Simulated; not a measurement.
# SrCd2F2, r2SCAN with spin-orbit coupling: a self-consistent calculation at fixed positions

Program: an electronic-structure code (development build), plane waves with its own PAW datasets. The cell is a known structure type with other elements put in, at an estimated volume. It was generated, and needn't be a real material.

## Input

Lengths are in Å, energies in eV and positions fractional. Keys for the starting density, mixing and convergence are left out.

```yaml
crystal:
  lattice:
    - [2.11229, 3.658591, 0.0]
    - [-2.11229, 3.658591, 0.0]
    - [0.0, 0.0, 7.017343]
  atoms:
    - { symbol: Sr, position: [0.0, 0.0, 0.0] }
    - { symbol: Cd, position: [0.3333, 0.3334, 0.6308] }
    - { symbol: Cd, position: [0.6667, 0.6666, 0.3692] }
    - { symbol: F, position: [0.3333, 0.3334, 0.2508] }
    - { symbol: F, position: [0.6667, 0.6666, 0.7492] }
kpoints:
  mp_grid: { grid: [5, 5, 3], shift: [0.0, 0.0, 0.0] }
magnetization:
  noncollinear: true
  spin_orbit: true
scf:
  occupations: { method: gaussian, width: 0.016 }
hamiltonian:
  pseudopotentials: { kind: paw_fr }
  xc: r2scan
basis:
  ecutwfc: 500
```

## Result

- Free energy: -21692.1097 eV per cell, -4338.4219 eV per atom (its zero depends on the PAW datasets)
- Energy extrapolated to zero smearing: -21692.1097 eV per cell
- Valence electrons: 64
- k-points at the start of the run: 24
- Spin: spinor wavefunctions, with every site's spin moment under 0.01 μB

Electrons near each atom are the smooth valence density's integral over a sphere (radii in Å: Sr 1.40, Cd 1.40, F 0.96). The spheres may overlap, only waves up to 11 Å⁻¹ are summed, and the values aren't ionic charges.

| Atom | Electrons |
|---|---|
| Sr 1 | 7.91 |
| Cd 2 | 18.69 |
| Cd 3 | 18.69 |
| F 4 | 6.68 |
| F 5 | 6.68 |

Long-wave Fourier components of the smooth valence density, as its integral over the cell times exp(-iG·r), in electrons:

| h k l | d, Å | Re | Im |
|---|---|---|---|
| 0 0 1 | 7.017 | -16.9 | 0.00 |
| 0 1 0 | 3.659 | -15.6 | 0.00 |
| 1 0 0 | 3.659 | -15.6 | 0.00 |
| 1 1 0 | 3.659 | -15.6 | 0.00 |
| 0 0 2 | 3.509 | -8.79 | 0.00 |
| 0 1 1 | 3.244 | 22.7 | 0.00 |
| 0 1 -1 | 3.244 | 6.54 | 0.00 |
| 1 0 1 | 3.244 | 22.7 | 0.00 |
| 1 0 -1 | 3.244 | 6.53 | 0.00 |
| 1 1 1 | 3.244 | 6.53 | 0.00 |
| 1 1 -1 | 3.244 | 22.7 | 0.00 |
| 0 1 2 | 2.532 | -10.8 | 0.00 |
| 0 1 -2 | 2.532 | 30.0 | 0.00 |
| 1 0 2 | 2.532 | -10.8 | 0.00 |

This state isn't known to be the ground state.
